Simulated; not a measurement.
# Ti2N2Br2, a composed functional: a self-consistent calculation at fixed positions

Program: an electronic-structure code (development build), plane waves with its own PAW datasets. The cell is strained, with displaced atoms. It was generated, and needn't be a real material.

## Input

Lengths are in Å, energies in eV and positions fractional. Keys for the starting density, mixing and convergence are left out.

```yaml
crystal:
  lattice:
    - [3.899511, 0.020669, 0.007577]
    - [0.017627, 3.330611, -0.015234]
    - [0.016076, -0.0379, 8.397775]
  atoms:
    - { symbol: Ti, position: [0.005787, 0.479032, 0.083771], spin: 1.0 }
    - { symbol: Ti, position: [0.494148, 0.995371, 0.915831], spin: 1.0 }
    - { symbol: "N", position: [0.002586, 0.99945, 0.943967] }
    - { symbol: "N", position: [0.505079, 0.502949, 0.050823] }
    - { symbol: Br, position: [0.021617, 0.975539, 0.333746] }
    - { symbol: Br, position: [0.502185, 0.484437, 0.668189] }
kpoints:
  mp_grid: { grid: [3, 3, 1], shift: [0, 0, 0] }
magnetization:
  spin_polarized: true
scf:
  occupations: { method: cold, width: 0.0781 }
hamiltonian:
  pseudopotentials: { kind: paw }
  xc:
    exchange: pbe
    correlation: pbe
    exx: { coeff: 0.172, omega: 0.254 }
basis:
  ecutwfc: 420
```

## Result

The hybrid ran on the mesh above. Its free energy and density were then corrected to a 5×5×2 mesh, by adding the change that a PBE run showed between the two meshes.

- Free energy: -11343.5861 eV per cell, -1890.5977 eV per atom (its zero depends on the PAW datasets)
- Valence electrons: 48
- k-points at the start of the run: 5
- Spin: collinear, with every site's spin moment under 0.01 μB

Electrons near each atom are the smooth valence density's integral over a sphere (radii in Å: Ti 1.40, N 1.02, Br 1.40). The spheres may overlap, only waves up to 11 Å⁻¹ are summed, and the values aren't ionic charges.

| Atom | Electrons |
|---|---|
| Ti 1 | 11.53 |
| Ti 2 | 11.60 |
| N 3 | 5.05 |
| N 4 | 5.06 |
| Br 5 | 6.08 |
| Br 6 | 6.09 |

Long-wave Fourier components of the smooth valence density, as the integral over the cell of the density times exp(-iG·r), in electrons:

| h k l | d, Å | Re | Im |
|---|---|---|---|
| 0 0 1 | 8.398 | 21.8 | 0.21 |
| 0 0 2 | 4.199 | 10.7 | 0.30 |
| 1 0 0 | 3.899 | -0.04 | -1.07 |
| 1 0 1 | 3.542 | -0.47 | -12.1 |
| 1 0 -1 | 3.531 | 0.35 | 11.6 |
| 0 1 0 | 3.330 | 0.04 | -0.53 |
| 0 1 -1 | 3.106 | -0.12 | -5.06 |
| 0 1 1 | 3.086 | 0.09 | 3.73 |
| 1 0 2 | 2.863 | 0.39 | -3.53 |
| 1 0 -2 | 2.852 | -0.47 | 3.44 |
| 0 0 3 | 2.799 | 8.51 | 0.09 |
| 0 1 -2 | 2.621 | 1.23 | -18.8 |
| 0 1 2 | 2.598 | -1.36 | 17.9 |
| 1 1 0 | 2.546 | -2.48 | -0.99 |

This state isn't known to be the ground state. A hybrid can settle in a wrong state on a partly filled d or f shell, so these values are doubtful.
